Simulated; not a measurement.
# Ge2Ru2Er, r2SCAN +U: a self-consistent calculation at fixed positions

Program: an electronic-structure code (development build), plane waves with its own PAW datasets. The cell is a known structure type with other elements put in, at an estimated volume. It was generated, and needn't be a real material.

## Input

Lengths are in Å, energies in eV and positions fractional. Keys for the starting density, mixing and convergence are left out.

```yaml
crystal:
  lattice:
    - [0.0, 4.04009388, 0.0]
    - [4.04009388, 0.0, 0.0]
    - [2.02004694, 2.02004694, -4.92367639]
  atoms:
    - { symbol: Ge, position: [0.378, 0.378, 0.244] }
    - { symbol: Ge, position: [0.622, 0.622, 0.756] }
    - { symbol: Ru, position: [0.75, 0.25, 0.5] }
    - { symbol: Ru, position: [0.25, 0.75, 0.5] }
    - { symbol: Er, position: [0.0, 0.0, 0.0] }
kpoints:
  mp_grid: { grid: [5, 5, 4], shift: [0.0, 0.0, 0.0] }
magnetization:
  spin_polarized: true
scf:
  occupations: { method: gaussian, width: 0.123 }
hamiltonian:
  pseudopotentials: { kind: paw }
  xc: r2scan
  hubbard:
    projectors: all-electron-ortho-atomic
    sites: [{ species: Er, l: f, u: 6.64, j: 0.73 }]
basis:
  ecutwfc: 500
```

## Result

- Free energy: -32490.7319 eV per cell, -6498.1464 eV per atom (its zero depends on the PAW datasets)
- Energy extrapolated to zero smearing: -32490.7227 eV per cell
- Valence electrons: 82
- k-points at the start of the run: 51 (the crystal's symmetry wasn't imposed)
- Spin: collinear
- Total spin moment of the cell: about 3.1 μB

Electrons near each atom are the smooth valence density's integral over a sphere (radii in Å: Ge 1.40, Ru 1.40, Er 1.40). The spheres may overlap, only waves up to 11 Å⁻¹ are summed, and the values aren't ionic charges. The spin moments are the program's own, from other spheres that don't overlap.

| Atom | Electrons | Spin moment, μB |
|---|---|---|
| Ge 1 | 13.76 | 0.00 |
| Ge 2 | 13.76 | 0.00 |
| Ru 3 | 15.51 | 0.00 |
| Ru 4 | 15.51 | 0.00 |
| Er 5 | 19.86 | 3.07 |

Eigenvalues of the Hubbard occupation matrices (spin up; spin down):

- Er 5 4f: 1.00 1.00 1.00 1.00 1.00 1.00 1.00; 0.00 0.00 0.00 1.00 1.00 1.00 1.00

Long-wave Fourier components of the smooth valence density, as its integral over the cell times exp(-iG·r), in electrons:

| h k l | d, Å | Re | Im |
|---|---|---|---|
| 0 0 1 | 4.924 | -7.29 | 0.00 |
| 0 1 0 | 3.738 | 0.67 | 0.00 |
| 0 1 1 | 3.738 | 0.67 | 0.00 |
| 1 0 0 | 3.738 | 0.67 | 0.00 |
| 1 0 1 | 3.738 | 0.67 | 0.00 |
| 1 1 1 | 2.857 | 14.2 | 0.00 |
| 1 -1 0 | 2.857 | 14.2 | 0.00 |
| 0 1 2 | 2.548 | 24.4 | 0.00 |
| 0 1 -1 | 2.548 | 24.4 | 0.00 |
| 1 0 2 | 2.548 | 24.4 | 0.00 |
| 1 0 -1 | 2.548 | 24.4 | 0.00 |
| 1 1 0 | 2.471 | 28.7 | 0.00 |
| 1 1 2 | 2.471 | 28.7 | 0.00 |
| 1 -1 1 | 2.471 | 28.7 | 0.00 |

This state isn't known to be the ground state. An open f shell has many self-consistent states, and a run often ends in a higher one.
